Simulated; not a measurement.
# GaMn3N, HSE06: a self-consistent calculation at fixed positions

Program: an electronic-structure code (development build), plane waves with its own PAW datasets. The cell is strained, with displaced atoms. It was generated, and needn't be a real material.

## Input

Lengths are in Å, energies in eV and positions fractional. Keys for the starting density, mixing and convergence are left out.

```yaml
crystal:
  lattice:
    - [3.952328, 0.013249, 0.022167]
    - [0.013249, 3.783958, -0.087308]
    - [0.022167, -0.087308, 3.846451]
  atoms:
    - { symbol: Ga, position: [0.002996, 0.005897, 0.002276] }
    - { symbol: Mn, position: [0.994129, 0.495171, 0.508962], spin: 4.5 }
    - { symbol: Mn, position: [0.498288, 0.007226, 0.497195], spin: 4.5 }
    - { symbol: Mn, position: [0.48628, 0.482937, 0.999164], spin: 4.5 }
    - { symbol: "N", position: [0.507293, 0.475635, 0.516266] }
kpoints:
  mp_grid: { grid: [5, 5, 5], shift: [0, 0, 0] }
magnetization:
  spin_polarized: true
scf:
  occupations: { method: fermi_dirac }
hamiltonian:
  pseudopotentials: { kind: paw }
  xc: hse06
basis:
  ecutwfc: 420
```

## Result

- Free energy: -15861.7774 eV per cell, -3172.3555 eV per atom (its zero depends on the PAW datasets)
- Energy extrapolated to zero smearing: -15861.7453 eV per cell
- Valence electrons: 63
- k-points at the start of the run: 63
- Spin: collinear
- Total spin moment of the cell: about 3.6 μB

Electrons near each atom are the smooth valence density's integral over a sphere (radii in Å: Ga 1.40, Mn 1.40, N 1.02). The spheres may overlap, only waves up to 11 Å⁻¹ are summed, and the values aren't ionic charges. The spin moments are the program's own, from other spheres that don't overlap.

| Atom | Electrons | Spin moment, μB |
|---|---|---|
| Ga 1 | 12.37 | -0.09 |
| Mn 2 | 14.94 | 3.24 |
| Mn 3 | 15.22 | -2.96 |
| Mn 4 | 15.08 | 3.12 |
| N 5 | 5.38 | -0.03 |

Long-wave Fourier components of the smooth valence density, as the integral over the cell of the density times exp(-iG·r), in electrons:

| h k l | d, Å | Re | Im |
|---|---|---|---|
| 1 0 0 | 3.952 | -5.49 | -0.73 |
| 0 0 1 | 3.843 | -5.41 | 0.78 |
| 0 1 0 | 3.781 | -5.26 | -3.14 |
| 1 0 1 | 2.771 | 1.99 | -1.21 |
| 0 1 -1 | 2.759 | 1.95 | 1.10 |
| 1 1 0 | 2.742 | 1.81 | 1.44 |
| 1 0 -1 | 2.739 | 2.04 | -1.64 |
| 1 -1 0 | 2.722 | 1.94 | -1.30 |
| 0 1 1 | 2.636 | 1.97 | -1.33 |
| 1 -1 1 | 2.266 | 30.4 | 0.89 |
| 1 1 -1 | 2.259 | 30.1 | 1.32 |
| 1 1 1 | 2.206 | 29.5 | 1.04 |
| 1 -1 -1 | 2.180 | 29.4 | 1.10 |
| 2 0 0 | 1.976 | 31.1 | 1.53 |

This state isn't known to be the ground state.
